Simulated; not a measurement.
# As8Ge4, r2SCAN: a self-consistent calculation at fixed positions

Program: an electronic-structure code (development build), plane waves with its own PAW datasets. The cell is a known structure type with other elements put in, then strained and with its atoms displaced. It was generated, and needn't be a real material.

## Input

Lengths are in Å, energies in eV and positions fractional. Keys for the starting density, mixing and convergence are left out.

```yaml
crystal:
  lattice:
    - [6.113151, 0.095335, -0.167765]
    - [0.095335, 6.192144, 0.081648]
    - [-0.167765, 0.081648, 6.198223]
  atoms:
    - { symbol: As, position: [0.391782, 0.38655, 0.393393] }
    - { symbol: As, position: [0.103821, 0.618142, 0.8885] }
    - { symbol: As, position: [0.882836, 0.11603, 0.613226] }
    - { symbol: As, position: [0.605324, 0.885398, 0.121721] }
    - { symbol: As, position: [0.60732, 0.610939, 0.620119] }
    - { symbol: As, position: [0.888703, 0.401235, 0.101234] }
    - { symbol: As, position: [0.104936, 0.879143, 0.386812] }
    - { symbol: As, position: [0.388648, 0.104867, 0.882119] }
    - { symbol: Ge, position: [0.004061, 0.998369, 0.001284] }
    - { symbol: Ge, position: [0.495351, 0.006389, 0.512755] }
    - { symbol: Ge, position: [0.5145, 0.504412, 0.991924] }
    - { symbol: Ge, position: [0.001612, 0.512739, 0.512052] }
kpoints:
  mp_grid: { grid: [3, 3, 3], shift: [0.5, 0.5, 0.0] }
magnetization:
  spin_polarized: false
scf:
  occupations: { method: cold, width: 0.1236 }
  lower_state_search: "off"
hamiltonian:
  pseudopotentials: { kind: paw }
  xc: r2scan
basis:
  ecutwfc: 500
```

## Result

- Free energy: -56126.0281 eV per cell, -4677.1690 eV per atom (its zero depends on the PAW datasets)
- Energy extrapolated to zero smearing: -56126.0280 eV per cell
- Valence electrons: 176
- k-points at the start of the run: 14
- Spin: not polarised

Electrons near each atom are the smooth valence density's integral over a sphere (radii in Å: As 1.40, Ge 1.40). The spheres may overlap, only waves up to 11 Å⁻¹ are summed, and the values aren't ionic charges.

| Atom | Electrons |
|---|---|
| As 1 | 14.16 |
| As 2 | 14.26 |
| As 3 | 14.13 |
| As 4 | 14.18 |
| As 5 | 14.23 |
| As 6 | 14.22 |
| As 7 | 14.17 |
| As 8 | 14.23 |
| Ge 9 | 13.02 |
| Ge 10 | 13.08 |
| Ge 11 | 13.06 |
| Ge 12 | 13.02 |

Long-wave Fourier components of the smooth valence density, as its integral over the cell times exp(-iG·r), in electrons:

| h k l | d, Å | Re | Im |
|---|---|---|---|
| 0 0 1 | 6.189 | 0.09 | 3.78 |
| 0 1 0 | 6.188 | -0.77 | 3.00 |
| 1 0 0 | 6.104 | -0.24 | 1.16 |
| 1 0 -1 | 4.471 | 1.64 | 2.08 |
| 0 1 1 | 4.438 | 0.84 | 0.35 |
| 1 1 0 | 4.417 | -0.68 | -0.04 |
| 0 1 -1 | 4.317 | -2.15 | 2.05 |
| 1 -1 0 | 4.278 | -1.60 | -4.69 |
| 1 0 1 | 4.231 | 1.07 | 0.70 |
| 1 1 -1 | 3.630 | 0.77 | -4.83 |
| 1 -1 -1 | 3.618 | 2.02 | 0.36 |
| 1 1 1 | 3.562 | 3.42 | -5.37 |
| 1 -1 1 | 3.428 | 2.90 | -2.56 |
| 0 0 2 | 3.095 | 51.1 | -2.18 |

This state isn't known to be the ground state.
